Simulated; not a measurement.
# SeH2, a composed functional: a self-consistent calculation at fixed positions

Program: an electronic-structure code (development build), plane waves with its own PAW datasets. The system is an isolated atom, molecule or cluster in a periodic box.

## Input

Lengths are in Å, energies in eV and positions fractional. Keys for the starting density, mixing and convergence are left out.

```yaml
crystal:
  lattice:
    - [10.265617, 0.0, 0.0]
    - [0.0, 9.703129, 0.0]
    - [0.0, 0.0, 10.414038]
  atoms:
    - { symbol: Se, position: [0.440167264, 0.543382668, 0.460173261] }
    - { symbol: H, position: [0.568402316, 0.456617332, 0.42544658] }
    - { symbol: H, position: [0.431597684, 0.48922731, 0.57455342] }
kpoints:
  mp_grid: { grid: [1, 1, 1], shift: [0.0, 0.0, 0.0] }
magnetization:
  spin_polarized: false
scf:
  occupations: { method: cold, width: 0.1678 }
  lower_state_search: "off"
hamiltonian:
  pseudopotentials: { kind: paw }
  xc: { exchange: r2scan, correlation: pbe }
basis:
  ecutwfc: 500
```

## Result

- Free energy: -5509.0857 eV per cell, -1836.3619 eV per atom (its zero depends on the PAW datasets)
- Energy extrapolated to zero smearing: -5509.0857 eV per cell
- Valence electrons: 18
- k-points at the start of the run: 1
- Spin: not polarised

Electrons near each atom are the smooth valence density's integral over a sphere (radii in Å: Se 1.40, H 0.66). The spheres may overlap, only waves up to 11 Å⁻¹ are summed, and the values aren't ionic charges.

| Atom | Electrons |
|---|---|
| Se 1 | 15.36 |
| H 2 | 0.61 |
| H 3 | 0.87 |

Long-wave Fourier components of the smooth valence density, as its integral over the cell times exp(-iG·r), in electrons:

| h k l | d, Å | Re | Im |
|---|---|---|---|
| 0 0 1 | 10.414 | -16.7 | -3.86 |
| 1 0 0 | 10.266 | -16.1 | -5.69 |
| 0 1 0 | 9.703 | -16.6 | 3.85 |
| 1 0 1 | 7.311 | 13.8 | 8.74 |
| 1 0 -1 | 7.311 | 16.0 | 1.87 |
| 0 1 1 | 7.099 | 16.2 | -0.08 |
| 0 1 -1 | 7.099 | 14.5 | -7.18 |
| 1 1 0 | 7.052 | 16.3 | 1.79 |
| 1 -1 0 | 7.052 | 13.4 | 8.74 |
| 1 1 1 | 5.839 | -14.9 | -5.18 |
| 1 1 -1 | 5.839 | -15.3 | 1.91 |
| 1 -1 1 | 5.839 | -10.6 | -11.0 |
| 1 -1 -1 | 5.839 | -14.2 | -5.41 |
| 0 0 2 | 5.207 | 13.2 | 6.72 |

This state isn't known to be the ground state.
